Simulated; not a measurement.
# PtRh4, r2SCAN with spin-orbit coupling: a self-consistent calculation at fixed positions

Program: an electronic-structure code (development build), plane waves with its own PAW datasets. The cell is a crystal's, with a point defect. It was generated, and needn't be a real material.

## Input

Lengths are in Å, energies in eV and positions fractional. Keys for the starting density, mixing and convergence are left out.

```yaml
crystal:
  lattice:
    - [-0.033008, 3.440401, 3.478162]
    - [3.586684, -0.137559, 3.582714]
    - [3.49183, 3.450099, -0.042706]
  atoms:
    - { symbol: Pt, position: [0.017081, 0.030319, 0.988544] }
    - { symbol: Rh, position: [0.44988, 0.364083, 0.361907], spin: 1, spin_axis: [0.71132, 0.70282, -0.0087] }
    - { symbol: Rh, position: [0.913128, 0.33361, 0.360479], spin: 1, spin_axis: [0.71132, 0.70282, -0.0087] }
    - { symbol: Rh, position: [0.333962, 0.383065, 0.871613], spin: 1, spin_axis: [0.71132, 0.70282, -0.0087] }
    - { symbol: Rh, position: [0.406374, 0.843868, 0.366269], spin: 1, spin_axis: [0.71132, 0.70282, -0.0087] }
kpoints:
  mp_grid: { grid: [5, 4, 5], shift: [0.0, 0.5, 0.0] }
magnetization:
  noncollinear: true
  spin_orbit: true
scf:
  occupations: { method: fermi_dirac }
hamiltonian:
  pseudopotentials: { kind: paw_fr }
  xc: r2scan
basis:
  ecutwfc: 500
```

## Result

- Free energy: -38140.6295 eV per cell, -7628.1259 eV per atom (its zero depends on the PAW datasets)
- Energy extrapolated to zero smearing: -38140.4998 eV per cell
- Valence electrons: 86
- k-points at the start of the run: 100
- Spin: spinor wavefunctions
- Total spin moment of the cell: about (0.1, 0.1, 0.0) μB

Electrons near each atom are the smooth valence density's integral over a sphere (radii in Å: Pt 1.40, Rh 1.40). The spheres may overlap, only waves up to 11 Å⁻¹ are summed, and the values aren't ionic charges. The spin moments are the program's own, under a smooth weight round each atom that overlaps its neighbours', so an atom can show some of a neighbour's spin and they needn't add up to the total.

| Atom | Electrons | Spin moment (x, y, z), μB |
|---|---|---|
| Pt 1 | 16.81 | 0.01, 0.01, 0.00 |
| Rh 2 | 16.77 | 0.01, 0.01, 0.00 |
| Rh 3 | 16.78 | 0.01, 0.01, 0.00 |
| Rh 4 | 16.64 | 0.01, 0.01, 0.00 |
| Rh 5 | 16.45 | 0.01, 0.01, 0.00 |

Long-wave Fourier components of the smooth valence density, as its integral over the cell times exp(-iG·r), in electrons:

| h k l | d, Å | Re | Im |
|---|---|---|---|
| 0 1 0 | 4.218 | -4.26 | -21.8 |
| 0 0 1 | 4.071 | -2.94 | -19.2 |
| 1 0 0 | 4.055 | -5.19 | -17.1 |
| 1 1 1 | 4.004 | -11.8 | 8.86 |
| 0 1 1 | 3.554 | 8.94 | -1.99 |
| 1 1 0 | 3.549 | 14.3 | -4.86 |
| 1 0 1 | 3.510 | 20.0 | -0.84 |
| 0 1 -1 | 2.549 | 8.68 | -1.65 |
| 1 -1 0 | 2.543 | 9.08 | 6.72 |
| 1 2 1 | 2.532 | 8.03 | 1.30 |
| 1 0 -1 | 2.491 | 7.82 | -7.64 |
| 1 1 2 | 2.454 | 8.90 | 1.36 |
| 2 1 1 | 2.446 | 9.76 | 7.39 |
| 1 2 0 | 2.180 | 15.5 | -15.3 |

This state isn't known to be the ground state.
